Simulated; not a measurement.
# Li8Ir8B8, PBE: a self-consistent calculation at fixed positions

Program: an electronic-structure code (development build), plane waves with its own PAW datasets. The cell is disordered. It was generated, and needn't be a real material.

## Input

Lengths are in Å, energies in eV and positions fractional. Keys for the starting density, mixing and convergence are left out.

```yaml
crystal:
  lattice:
    - [6.851326, -0.785579, -0.792719]
    - [0.448055, 7.235399, -0.052575]
    - [-0.269599, 1.049217, 6.61992]
  atoms:
    - { symbol: Li, position: [0.047762, 0.148581, 0.171172] }
    - { symbol: Li, position: [0.983989, 0.997611, 0.512826] }
    - { symbol: Li, position: [0.721484, 0.955389, 0.135275] }
    - { symbol: Li, position: [0.361683, 0.317764, 0.172019] }
    - { symbol: Li, position: [0.007519, 0.420332, 0.548332] }
    - { symbol: Li, position: [0.366182, 0.621013, 0.951158] }
    - { symbol: Li, position: [0.653949, 0.481801, 0.497523] }
    - { symbol: Li, position: [0.93464, 0.155105, 0.803965] }
    - { symbol: Ir, position: [0.320029, 0.598016, 0.490559] }
    - { symbol: Ir, position: [0.730603, 0.604041, 0.125544] }
    - { symbol: Ir, position: [0.759704, 0.254592, 0.296306] }
    - { symbol: Ir, position: [0.332006, 0.316742, 0.796199] }
    - { symbol: Ir, position: [0.427183, 0.964524, 0.838807] }
    - { symbol: Ir, position: [0.061433, 0.794613, 0.219559] }
    - { symbol: Ir, position: [0.991706, 0.483928, 0.923262] }
    - { symbol: Ir, position: [0.650602, 0.811891, 0.591015] }
    - { symbol: B, position: [0.969153, 0.699648, 0.631815] }
    - { symbol: B, position: [0.35347, 0.004308, 0.165562] }
    - { symbol: B, position: [0.30381, 0.912926, 0.46028] }
    - { symbol: B, position: [0.619492, 0.518816, 0.809718] }
    - { symbol: B, position: [0.486179, 0.753716, 0.22939] }
    - { symbol: B, position: [0.618728, 0.212463, 0.701596] }
    - { symbol: B, position: [0.387369, 0.274882, 0.49397] }
    - { symbol: B, position: [0.515806, 0.079362, 0.408775] }
kpoints:
  mp_grid: { grid: [3, 3, 3], shift: [0.5, 0.5, 0.5] }
magnetization:
  spin_polarized: false
scf:
  occupations: { method: fermi_dirac }
  lower_state_search: "off"
hamiltonian:
  pseudopotentials: { kind: paw }
  xc: pbe
basis:
  ecutwfc: 420
```

## Result

- Free energy: -98354.8097 eV per cell, -4098.1171 eV per atom (its zero depends on the PAW datasets)
- Energy extrapolated to zero smearing: -98354.5657 eV per cell
- Valence electrons: 184
- k-points at the start of the run: 14
- Spin: not polarised

Electrons near each atom are the smooth valence density's integral over a sphere (radii in Å: Li 1.40, Ir 1.40, B 1.15). The spheres may overlap, only waves up to 11 Å⁻¹ are summed, and the values aren't ionic charges.

| Atom | Electrons |
|---|---|
| Li 1 | 3.06 |
| Li 2 | 2.99 |
| Li 3 | 3.16 |
| Li 4 | 3.15 |
| Li 5 | 3.16 |
| Li 6 | 3.19 |
| Li 7 | 3.49 |
| Li 8 | 2.76 |
| Ir 9 | 15.95 |
| Ir 10 | 15.92 |
| Ir 11 | 15.87 |
| Ir 12 | 15.96 |
| Ir 13 | 15.76 |
| Ir 14 | 15.77 |
| Ir 15 | 15.72 |
| Ir 16 | 15.82 |
| B 17 | 2.32 |
| B 18 | 2.60 |
| B 19 | 2.66 |
| B 20 | 2.45 |
| B 21 | 2.51 |
| B 22 | 2.48 |
| B 23 | 2.72 |
| B 24 | 2.91 |

Long-wave Fourier components of the smooth valence density, as its integral over the cell times exp(-iG·r), in electrons:

| h k l | d, Å | Re | Im |
|---|---|---|---|
| 0 1 0 | 7.169 | -17.5 | 14.2 |
| 1 0 0 | 6.838 | -14.0 | 3.14 |
| 0 0 1 | 6.545 | -0.04 | -1.06 |
| 0 1 1 | 5.210 | 3.46 | -7.20 |
| 1 0 -1 | 5.173 | -6.37 | 22.3 |
| 1 -1 0 | 5.016 | -11.9 | -2.45 |
| 1 1 0 | 4.883 | -16.0 | -0.68 |
| 0 1 -1 | 4.528 | -15.8 | -7.19 |
| 1 -1 -1 | 4.482 | 12.8 | -29.0 |
| 1 0 1 | 4.382 | 34.5 | -19.7 |
| 1 1 -1 | 3.956 | -22.0 | 24.7 |
| 1 1 1 | 3.873 | -23.3 | -48.8 |
| 1 -1 1 | 3.618 | -21.3 | -16.4 |
| 0 2 0 | 3.584 | -5.50 | 6.31 |

This state isn't known to be the ground state.
